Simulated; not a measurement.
# Cs4H12B12, a composed functional: a self-consistent calculation at fixed positions

Program: an electronic-structure code (development build), plane waves with its own PAW datasets. The cell is a slab in vacuum. It was generated, and needn't be a real material.

## Input

Lengths are in Å, energies in eV and positions fractional. Keys for the starting density, mixing and convergence are left out.

```yaml
crystal:
  lattice:
    - [6.593633, 0.0, 0.0]
    - [3.527768, -5.904331, 0.0]
    - [0.0, 0.0, 25.20352194]
  atoms:
    - { symbol: Cs, position: [0.495655, 0.529142, 0.44605373] }
    - { symbol: Cs, position: [0.836856, 0.896211, 0.66220324] }
    - { symbol: Cs, position: [0.834413, 0.839377, 0.33725445] }
    - { symbol: Cs, position: [0.1642, 0.212496, 0.55507934] }
    - { symbol: H, position: [0.493574, 0.032048, 0.44460106] }
    - { symbol: H, position: [0.82798, 0.404271, 0.66274555] }
    - { symbol: H, position: [0.005032, 0.518575, 0.44506962] }
    - { symbol: H, position: [0.339791, 0.892778, 0.66100798] }
    - { symbol: H, position: [0.841622, 0.335995, 0.33860228] }
    - { symbol: H, position: [0.175887, 0.710315, 0.55656527] }
    - { symbol: H, position: [0.324364, 0.85402, 0.33918725] }
    - { symbol: H, position: [0.663943, 0.223695, 0.55545968] }
    - { symbol: H, position: [0.328923, 0.338138, 0.3384996] }
    - { symbol: H, position: [0.668116, 0.70546, 0.55678653] }
    - { symbol: H, position: [0.000684, 0.036061, 0.44489246] }
    - { symbol: H, position: [0.337659, 0.40143, 0.66165803] }
    - { symbol: B, position: [0.337391, 0.108721, 0.4193814] }
    - { symbol: B, position: [0.669111, 0.473237, 0.63649767] }
    - { symbol: B, position: [0.082416, 0.361006, 0.41911603] }
    - { symbol: B, position: [0.414936, 0.729617, 0.6367869] }
    - { symbol: B, position: [0.995974, 0.267782, 0.36354138] }
    - { symbol: B, position: [0.328009, 0.637274, 0.5817307] }
    - { symbol: B, position: [0.250191, 0.009752, 0.36359489] }
    - { symbol: B, position: [0.585133, 0.381805, 0.58046748] }
    - { symbol: B, position: [0.250295, 0.264501, 0.36432665] }
    - { symbol: B, position: [0.582266, 0.635454, 0.58191364] }
    - { symbol: B, position: [0.083545, 0.106089, 0.4191746] }
    - { symbol: B, position: [0.415308, 0.472204, 0.63610359] }
kpoints:
  mp_grid: { grid: [3, 3, 1], shift: [0.5, 0.0, 0.0] }
magnetization:
  spin_polarized: false
scf:
  occupations: { method: fermi_dirac }
  lower_state_search: "off"
hamiltonian:
  pseudopotentials: { kind: paw }
  xc: { exchange: { b88: 0.47, rpw86: 0.53 }, correlation: lyp }
efield:
  axis: 3
  dipole_correction: true
  amplitude: 0.149
basis:
  ecutwfc: 420
```

## Result

- Free energy: -24914.7192 eV per cell, -889.8114 eV per atom (its zero depends on the PAW datasets)
- Energy extrapolated to zero smearing: -24914.7192 eV per cell
- Valence electrons: 84
- k-points at the start of the run: 5
- Spin: not polarised

Electrons near each atom are the smooth valence density's integral over a sphere (radii in Å: Cs 1.40, H 0.66, B 1.15). The spheres may overlap, only waves up to 11 Å⁻¹ are summed, and the values aren't ionic charges.

| Atom | Electrons |
|---|---|
| Cs 1 | 6.67 |
| Cs 2 | 6.66 |
| Cs 3 | 6.66 |
| Cs 4 | 6.67 |
| H 5 | 0.89 |
| H 6 | 0.86 |
| H 7 | 0.84 |
| H 8 | 0.84 |
| H 9 | 0.90 |
| H 10 | 0.90 |
| H 11 | 0.87 |
| H 12 | 0.85 |
| H 13 | 0.87 |
| H 14 | 0.87 |
| H 15 | 0.87 |
| H 16 | 0.89 |
| B 17 | 3.85 |
| B 18 | 3.81 |
| B 19 | 3.73 |
| B 20 | 3.69 |
| B 21 | 3.84 |
| B 22 | 3.89 |
| B 23 | 3.70 |
| B 24 | 3.72 |
| B 25 | 3.87 |
| B 26 | 3.87 |
| B 27 | 3.82 |
| B 28 | 3.83 |

Long-wave Fourier components of the smooth valence density, as its integral over the cell times exp(-iG·r), in electrons:

| h k l | d, Å | Re | Im |
|---|---|---|---|
| 0 0 1 | 25.203 | -62.0 | 0.07 |
| 0 0 2 | 12.602 | 14.0 | -0.15 |
| 0 0 3 | 8.401 | 23.6 | 0.16 |
| 0 0 4 | 6.301 | -29.6 | -0.03 |
| 0 1 0 | 5.904 | -3.18 | -3.13 |
| 1 1 0 | 5.852 | 2.26 | -7.27 |
| 0 1 1 | 5.749 | -0.79 | -0.95 |
| 0 1 -1 | 5.749 | 10.4 | 10.9 |
| 1 1 1 | 5.700 | -5.28 | 17.6 |
| 1 1 -1 | 5.700 | -0.06 | -0.52 |
| 1 0 0 | 5.660 | -2.64 | -5.35 |
| 1 0 1 | 5.523 | -0.64 | -0.56 |
| 1 0 -1 | 5.523 | 8.05 | 14.5 |
| 0 1 2 | 5.347 | 0.67 | 0.51 |

This state isn't known to be the ground state.
